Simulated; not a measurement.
# S4Mn2Ag2, r2SCAN: a self-consistent calculation at fixed positions

Program: an electronic-structure code (development build), plane waves with its own PAW datasets. The cell is a known structure type with other elements put in, at an estimated volume. It was generated, and needn't be a real material.

## Input

Lengths are in Å, energies in eV and positions fractional. Keys for the starting density, mixing and convergence are left out.

```yaml
crystal:
  lattice:
    - [3.94250548, 3.93416032, 0.0]
    - [3.94250548, -3.93416032, 0.0]
    - [3.795586, 0.0, -4.78540973]
  atoms:
    - { symbol: S, position: [0.998, 0.68, 0.773] }
    - { symbol: S, position: [0.68, 0.998, 0.273] }
    - { symbol: Mn, position: [0.6173, 0.3747, 0.989] }
    - { symbol: Mn, position: [0.3747, 0.6173, 0.489] }
    - { symbol: S, position: [0.511, 0.275, 0.713] }
    - { symbol: S, position: [0.275, 0.511, 0.213] }
    - { symbol: Ag, position: [0.0947, 0.9053, 0.0] }
    - { symbol: Ag, position: [0.9053, 0.0947, 0.5] }
kpoints:
  mp_grid: { grid: [4, 4, 4], shift: [0.0, 0.0, 0.0] }
magnetization:
  spin_polarized: false
scf:
  occupations: { method: fermi_dirac }
  lower_state_search: "off"
hamiltonian:
  pseudopotentials: { kind: paw }
  xc: r2scan
basis:
  ecutwfc: 500
```

## Result

- Free energy: -26640.1263 eV per cell, -3330.0158 eV per atom (its zero depends on the PAW datasets)
- Energy extrapolated to zero smearing: -26640.0228 eV per cell
- Valence electrons: 92
- k-points at the start of the run: 24
- Spin: not polarised

Electrons near each atom are the smooth valence density's integral over a sphere (radii in Å: S 1.32, Mn 1.40, Ag 1.40). The spheres may overlap, only waves up to 11 Å⁻¹ are summed, and the values aren't ionic charges.

| Atom | Electrons |
|---|---|
| S 1 | 5.62 |
| S 2 | 5.62 |
| Mn 3 | 14.95 |
| Mn 4 | 14.95 |
| S 5 | 5.55 |
| S 6 | 5.55 |
| Ag 7 | 18.21 |
| Ag 8 | 18.21 |

Long-wave Fourier components of the smooth valence density, as its integral over the cell times exp(-iG·r), in electrons:

| h k l | d, Å | Re | Im |
|---|---|---|---|
| 0 1 0 | 4.859 | 5.45 | -0.47 |
| 1 0 0 | 4.859 | 5.45 | -0.47 |
| 0 1 1 | 4.768 | 0.55 | -0.60 |
| 1 0 1 | 4.768 | -0.55 | 0.60 |
| 1 -1 0 | 3.934 | 9.66 | 0.00 |
| 1 1 0 | 3.089 | 45.6 | 11.3 |
| 1 -1 1 | 3.039 | 11.4 | -44.0 |
| 1 -1 -1 | 3.039 | -11.4 | -44.0 |
| 1 1 2 | 2.997 | 47.7 | -6.40 |
| 0 1 -1 | 2.794 | -1.81 | 1.95 |
| 1 0 -1 | 2.794 | 1.81 | -1.95 |
| 0 2 1 | 2.784 | -1.05 | 33.4 |
| 2 0 1 | 2.784 | 1.05 | -33.4 |
| 0 1 2 | 2.743 | 5.15 | -0.92 |

This state isn't known to be the ground state.
